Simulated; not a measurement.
# Tb2V2O8, PBE: a self-consistent calculation at fixed positions

Program: an electronic-structure code (development build), plane waves with its own PAW datasets. The cell is strained, with displaced atoms. It was generated, and needn't be a real material.

## Input

Lengths are in Å, energies in eV and positions fractional. Keys for the starting density, mixing and convergence are left out.

```yaml
crystal:
  lattice:
    - [-0.011753, 5.07013, 3.180707]
    - [-0.003365, -5.076559, 3.190916]
    - [5.174185, -0.001067, -3.198067]
  atoms:
    - { symbol: Tb, position: [0.884887, 0.633395, 0.252629] }
    - { symbol: Tb, position: [0.114126, 0.34898, 0.740413] }
    - { symbol: V, position: [0.371704, 0.126957, 0.258533] }
    - { symbol: V, position: [0.635346, 0.888518, 0.751988] }
    - { symbol: O, position: [0.181504, 0.137102, 0.420113] }
    - { symbol: O, position: [0.198455, 0.773587, 0.072124] }
    - { symbol: O, position: [0.741603, 0.307045, 0.445344] }
    - { symbol: O, position: [0.363399, 0.32078, 0.056203] }
    - { symbol: O, position: [0.810633, 0.863714, 0.578501] }
    - { symbol: O, position: [0.811149, 0.250545, 0.928648] }
    - { symbol: O, position: [0.277337, 0.692141, 0.566092] }
    - { symbol: O, position: [0.64184, 0.698477, 0.924624] }
kpoints:
  mp_grid: { grid: [4, 4, 4], shift: [0.5, 0.5, 0.0] }
magnetization:
  spin_polarized: false
scf:
  occupations: { method: fermi_dirac }
  lower_state_search: "off"
hamiltonian:
  pseudopotentials: { kind: paw }
  xc: pbe
basis:
  ecutwfc: 420
```

## Result

- Free energy: -30255.3448 eV per cell, -2521.2787 eV per atom (its zero depends on the PAW datasets)
- Energy extrapolated to zero smearing: -30254.5042 eV per cell
- Valence electrons: 112
- k-points at the start of the run: 32
- Spin: not polarised

Electrons near each atom are the smooth valence density's integral over a sphere (radii in Å: Tb 1.40, V 1.40, O 0.95). The spheres may overlap, only waves up to 11 Å⁻¹ are summed, and the values aren't ionic charges.

| Atom | Electrons |
|---|---|
| Tb 1 | 16.79 |
| Tb 2 | 16.90 |
| V 3 | 14.07 |
| V 4 | 14.57 |
| O 5 | 5.74 |
| O 6 | 5.69 |
| O 7 | 5.67 |
| O 8 | 5.63 |
| O 9 | 5.74 |
| O 10 | 5.71 |
| O 11 | 5.70 |
| O 12 | 5.67 |

Long-wave Fourier components of the smooth valence density, as its integral over the cell times exp(-iG·r), in electrons:

| h k l | d, Å | Re | Im |
|---|---|---|---|
| 0 0 1 | 5.167 | -1.50 | 0.93 |
| 1 -1 0 | 5.073 | 2.65 | 0.87 |
| 0 1 -1 | 4.793 | -7.46 | -0.46 |
| 1 0 -1 | 4.789 | -2.08 | 0.65 |
| 0 1 0 | 4.780 | -3.63 | -1.62 |
| 1 0 0 | 4.770 | 8.34 | 0.59 |
| 1 -1 -1 | 3.623 | 50.8 | -1.75 |
| 1 -1 1 | 3.617 | -50.1 | 0.32 |
| 1 1 -1 | 3.186 | -1.93 | 0.39 |
| 1 0 -2 | 2.909 | 4.42 | 0.71 |
| 0 1 -2 | 2.908 | -9.83 | -0.86 |
| 0 1 1 | 2.900 | -3.24 | 1.91 |
| 1 0 1 | 2.896 | -8.79 | 0.09 |
| 1 -2 1 | 2.873 | -7.89 | -0.59 |

This state isn't known to be the ground state.
